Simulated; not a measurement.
# K4Ag2As2, ωPBEh: a self-consistent calculation at fixed positions

Program: an electronic-structure code (development build), plane waves with its own PAW datasets. The cell matches entry 7209309 of the Crystallography Open Database, at 0.994 times its volume per atom.

## Input

Lengths are in Å, energies in eV and positions fractional. Keys for the starting density, mixing and convergence are left out.

```yaml
crystal:
  lattice:
    - [4.999656, 3.951824, 0.0]
    - [4.999656, -3.951824, 0.0]
    - [0.0, 0.0, -6.00757]
  atoms:
    - { symbol: K, position: [0.6873, 0.9699, 0.753] }
    - { symbol: K, position: [0.3127, 0.0301, 0.253] }
    - { symbol: K, position: [0.9699, 0.6873, 0.247] }
    - { symbol: K, position: [0.0301, 0.3127, 0.747] }
    - { symbol: Ag, position: [0.4982, 0.4982, 0.0] }
    - { symbol: Ag, position: [0.5018, 0.5018, 0.5] }
    - { symbol: As, position: [0.2419, 0.7581, 0.75] }
    - { symbol: As, position: [0.7581, 0.2419, 0.25] }
kpoints:
  mp_grid: { grid: [2, 2, 2], shift: [0, 0, 0] }
magnetization:
  spin_polarized: false
scf:
  occupations: { method: fermi_dirac }
hamiltonian:
  pseudopotentials: { kind: paw }
  xc: wpbeh
basis:
  ecutwfc: 420
```

## Result

The hybrid ran on the mesh above. Its free energy and density were then corrected to a 3×3×3 mesh, by adding the change that a PBE run showed between the two meshes.

- Free energy: -31058.0165 eV per cell, -3882.2521 eV per atom (its zero depends on the PAW datasets)
- Valence electrons: 104
- k-points at the start of the run: 6
- Spin: not polarised

Electrons near each atom are the smooth valence density's integral over a sphere (radii in Å: K 1.40, Ag 1.40, As 1.40). The spheres may overlap, only waves up to 11 Å⁻¹ are summed, and the values aren't ionic charges.

| Atom | Electrons |
|---|---|
| K 1 | 7.84 |
| K 2 | 7.84 |
| K 3 | 7.84 |
| K 4 | 7.84 |
| Ag 5 | 18.13 |
| Ag 6 | 18.13 |
| As 7 | 14.08 |
| As 8 | 14.08 |

Long-wave Fourier components of the smooth valence density, as the integral over the cell of the density times exp(-iG·r), in electrons:

| h k l | d, Å | Re | Im |
|---|---|---|---|
| 0 1 0 | 6.201 | -23.9 | 0.00 |
| 1 0 0 | 6.201 | -23.9 | 0.00 |
| 1 1 0 | 5.000 | 43.2 | 0.00 |
| 0 1 1 | 4.315 | -15.1 | -0.08 |
| 0 1 -1 | 4.315 | 15.1 | -0.08 |
| 1 0 1 | 4.315 | 15.1 | -0.08 |
| 1 0 -1 | 4.315 | -15.1 | -0.08 |
| 1 -1 0 | 3.952 | 0.93 | 0.00 |
| 1 1 1 | 3.843 | 0.00 | 1.04 |
| 1 1 -1 | 3.843 | 0.00 | 1.04 |
| 1 -1 1 | 3.302 | -19.1 | 0.00 |
| 1 -1 -1 | 3.302 | 19.1 | 0.00 |
| 0 2 0 | 3.100 | 7.81 | 0.00 |
| 2 0 0 | 3.100 | 7.81 | 0.00 |

This state isn't known to be the ground state.
